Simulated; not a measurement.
# AuF5Zn, PBE: a self-consistent calculation at fixed positions

Program: an electronic-structure code (development build), plane waves with its own PAW datasets. The cell is a known structure type with other elements put in, at an estimated volume. It was generated, and needn't be a real material.

## Input

Lengths are in Å, energies in eV and positions fractional. Keys for the starting density, mixing and convergence are left out.

```yaml
crystal:
  lattice:
    - [5.579097, 0.0, 0.0]
    - [0.0324, 5.01766, 0.0]
    - [-0.5696, -1.125958, 3.516303]
  atoms:
    - { symbol: Au, position: [0.0, 0.0, 0.0] }
    - { symbol: F, position: [0.1389, 0.2717, 0.8031] }
    - { symbol: F, position: [0.8611, 0.7283, 0.1969] }
    - { symbol: F, position: [0.5, 0.5, 0.5] }
    - { symbol: F, position: [0.686, 0.1416, 0.8871] }
    - { symbol: F, position: [0.314, 0.8584, 0.1129] }
    - { symbol: Zn, position: [0.5, 0.5, 0.0] }
kpoints:
  mp_grid: { grid: [3, 4, 5], shift: [0.0, 0.0, 0.0] }
magnetization:
  spin_polarized: false
scf:
  occupations: { method: cold, width: 0.0107 }
  lower_state_search: "off"
hamiltonian:
  pseudopotentials: { kind: paw }
  xc: pbe
basis:
  ecutwfc: 420
```

## Result

- Free energy: -20507.2798 eV per cell, -2929.6114 eV per atom (its zero depends on the PAW datasets)
- Energy extrapolated to zero smearing: -20507.2798 eV per cell
- Valence electrons: 66
- k-points at the start of the run: 31
- Spin: not polarised

Electrons near each atom are the smooth valence density's integral over a sphere (radii in Å: Au 1.40, F 0.96, Zn 1.40). The spheres may overlap, only waves up to 11 Å⁻¹ are summed, and the values aren't ionic charges.

| Atom | Electrons |
|---|---|
| Au 1 | 18.23 |
| F 2 | 6.69 |
| F 3 | 6.69 |
| F 4 | 6.75 |
| F 5 | 6.72 |
| F 6 | 6.72 |
| Zn 7 | 11.71 |

Long-wave Fourier components of the smooth valence density, as its integral over the cell times exp(-iG·r), in electrons:

| h k l | d, Å | Re | Im |
|---|---|---|---|
| 1 0 0 | 5.509 | 2.28 | 0.00 |
| 0 1 0 | 4.779 | 5.06 | 0.00 |
| 1 -1 0 | 3.687 | 25.0 | 0.00 |
| 1 1 0 | 3.537 | 23.4 | 0.00 |
| 0 0 1 | 3.516 | 28.5 | 0.00 |
| 0 1 -1 | 3.364 | -1.97 | 0.00 |
| 1 0 -1 | 3.202 | 6.83 | 0.00 |
| 1 1 -1 | 3.040 | 16.1 | 0.00 |
| 1 0 1 | 2.772 | 8.27 | 0.00 |
| 2 0 0 | 2.755 | 15.0 | 0.00 |
| 1 -1 1 | 2.727 | -0.95 | 0.00 |
| 0 1 1 | 2.493 | 24.8 | 0.00 |
| 2 -1 0 | 2.431 | 7.90 | 0.00 |
| 1 -1 -1 | 2.394 | 15.1 | 0.00 |

This state isn't known to be the ground state.
